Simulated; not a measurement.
# Ba2S4Au4, PBE: a self-consistent calculation at fixed positions

Program: an electronic-structure code (development build), plane waves with its own PAW datasets. The cell is a crystal's, with a point defect. It was generated, and needn't be a real material.

## Input

Lengths are in Å, energies in eV and positions fractional. Keys for the starting density, mixing and convergence are left out.

```yaml
crystal:
  lattice:
    - [0.049204, 6.441684, -0.006914]
    - [6.507076, 0.049204, -0.01216]
    - [3.290307, 3.252362, -6.515134]
  atoms:
    - { symbol: Ba, position: [0.301534, 0.60837, 0.799089] }
    - { symbol: Ba, position: [0.654499, 0.405541, 0.251581] }
    - { symbol: S, position: [0.992051, 0.50003, 0.51827] }
    - { symbol: Au, position: [0.478742, 0.981163, 0.020029] }
    - { symbol: Au, position: [0.990511, 0.980218, 0.545103] }
    - { symbol: Au, position: [0.015219, 0.025246, 0.009027] }
    - { symbol: S, position: [0.177747, 0.35794, 0.207432] }
    - { symbol: S, position: [0.370831, 0.163053, 0.745804] }
    - { symbol: Au, position: [0.884465, 0.563461, 0.803978] }
    - { symbol: S, position: [0.606249, 0.871097, 0.246752] }
kpoints:
  mp_grid: { grid: [3, 3, 3], shift: [0.5, 0.5, 0.0] }
magnetization:
  spin_polarized: false
scf:
  occupations: { method: fermi_dirac }
  lower_state_search: "off"
hamiltonian:
  pseudopotentials: { kind: paw }
  xc: pbe
basis:
  ecutwfc: 420
```

## Result

- Free energy: -68108.8976 eV per cell, -6810.8898 eV per atom (its zero depends on the PAW datasets)
- Energy extrapolated to zero smearing: -68108.8717 eV per cell
- Valence electrons: 120
- k-points at the start of the run: 14
- Spin: not polarised

Electrons near each atom are the smooth valence density's integral over a sphere (radii in Å: Ba 1.40, S 1.32, Au 1.40). The spheres may overlap, only waves up to 11 Å⁻¹ are summed, and the values aren't ionic charges.

| Atom | Electrons |
|---|---|
| Ba 1 | 7.47 |
| Ba 2 | 7.36 |
| S 3 | 5.12 |
| Au 4 | 18.01 |
| Au 5 | 17.72 |
| Au 6 | 17.91 |
| S 7 | 5.23 |
| S 8 | 5.51 |
| Au 9 | 18.04 |
| S 10 | 5.59 |

Long-wave Fourier components of the smooth valence density, as its integral over the cell times exp(-iG·r), in electrons:

| h k l | d, Å | Re | Im |
|---|---|---|---|
| 0 0 1 | 6.506 | 21.6 | 13.0 |
| 0 1 1 | 5.828 | 3.57 | -10.5 |
| 0 1 0 | 5.811 | 20.5 | 3.91 |
| 1 0 1 | 5.777 | -12.9 | 13.8 |
| 1 0 0 | 5.768 | 22.5 | 2.58 |
| 1 1 1 | 4.613 | -17.3 | -16.1 |
| 1 -1 0 | 4.543 | 4.90 | -10.5 |
| 1 1 2 | 3.770 | 22.5 | -11.0 |
| 1 1 0 | 3.756 | -4.95 | -7.00 |
| 1 -1 -1 | 3.727 | -24.7 | 3.14 |
| 1 -1 1 | 3.723 | 1.18 | -2.88 |
| 0 1 2 | 3.615 | 42.6 | -20.4 |
| 0 1 -1 | 3.603 | 18.9 | 8.62 |
| 1 0 2 | 3.601 | 9.62 | -7.61 |

This state isn't known to be the ground state.
